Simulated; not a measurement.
# TbSi2Pd2SbF6Na, a composed functional: a self-consistent calculation at fixed positions

Program: an electronic-structure code (development build), plane waves with its own PAW datasets. The cell is a stack of two films. It was generated, and needn't be a real material.

## Input

Lengths are in Å, energies in eV and positions fractional. Keys for the starting density, mixing and convergence are left out.

```yaml
crystal:
  lattice:
    - [5.765201, -0.040044, 0.066144]
    - [-2.792734, -5.083147, 0.001194]
    - [0.09578, -0.055894, 8.266388]
  atoms:
    - { symbol: Tb, position: [0.746316, 0.856658, 0.263696] }
    - { symbol: Si, position: [0.361897, 0.236464, 0.259141] }
    - { symbol: Si, position: [0.130156, 0.467629, 0.261943] }
    - { symbol: Pd, position: [0.237965, 0.8515, 0.08542] }
    - { symbol: Pd, position: [0.742684, 0.352785, 0.09031] }
    - { symbol: Sb, position: [0.405503, 0.170828, 0.569155] }
    - { symbol: F, position: [0.541621, 0.014648, 0.687788] }
    - { symbol: F, position: [0.543324, 0.457416, 0.693535] }
    - { symbol: F, position: [0.259909, 0.319893, 0.445836] }
    - { symbol: F, position: [0.254376, 0.881605, 0.442498] }
    - { symbol: F, position: [0.695648, 0.321105, 0.444632] }
    - { symbol: F, position: [0.102926, 0.020472, 0.690242] }
    - { symbol: Na, position: [0.728485, 0.831132, 0.853911] }
kpoints:
  mp_grid: { grid: [4, 4, 2], shift: [0.5, 0.5, 0.0] }
magnetization:
  spin_polarized: false
scf:
  occupations: { method: fermi_dirac }
  lower_state_search: "off"
hamiltonian:
  pseudopotentials: { kind: paw }
  xc: { exchange: { rpw86: 0.54, slater: 0.46 }, correlation: vwn5 }
basis:
  ecutwfc: 420
```

## Result

- Free energy: -37948.0685 eV per cell, -2919.0822 eV per atom (its zero depends on the PAW datasets)
- Energy extrapolated to zero smearing: -37947.5867 eV per cell
- Valence electrons: 129
- k-points at the start of the run: 16
- Spin: not polarised

Electrons near each atom are the smooth valence density's integral over a sphere (radii in Å: Tb 1.40, Si 1.40, Pd 1.40, Sb 1.40, F 0.96, Na 1.40). The spheres may overlap, only waves up to 11 Å⁻¹ are summed, and the values aren't ionic charges.

| Atom | Electrons |
|---|---|
| Tb 1 | 16.84 |
| Si 2 | 4.12 |
| Si 3 | 3.48 |
| Pd 4 | 17.26 |
| Pd 5 | 17.29 |
| Sb 6 | 15.86 |
| F 7 | 6.85 |
| F 8 | 6.82 |
| F 9 | 6.96 |
| F 10 | 6.82 |
| F 11 | 6.85 |
| F 12 | 6.81 |
| Na 13 | 8.26 |

Long-wave Fourier components of the smooth valence density, as its integral over the cell times exp(-iG·r), in electrons:

| h k l | d, Å | Re | Im |
|---|---|---|---|
| 0 0 1 | 8.264 | -6.50 | -17.5 |
| 0 1 0 | 5.102 | 22.4 | -4.77 |
| 1 0 0 | 5.071 | -20.5 | 5.48 |
| 1 -1 0 | 4.966 | -2.15 | -28.7 |
| 1 0 1 | 4.374 | 19.5 | 4.87 |
| 0 1 1 | 4.367 | 2.93 | 24.2 |
| 0 1 -1 | 4.316 | -12.7 | 15.3 |
| 1 -1 1 | 4.282 | -12.3 | 14.6 |
| 1 0 -1 | 4.272 | 6.49 | 25.2 |
| 1 -1 -1 | 4.232 | -18.8 | -6.84 |
| 0 0 2 | 4.132 | -0.20 | -24.4 |
| 1 0 2 | 3.246 | -9.84 | -12.8 |
| 0 1 2 | 3.232 | -20.2 | -20.4 |
| 1 -1 2 | 3.197 | -49.8 | -4.63 |

This state isn't known to be the ground state.
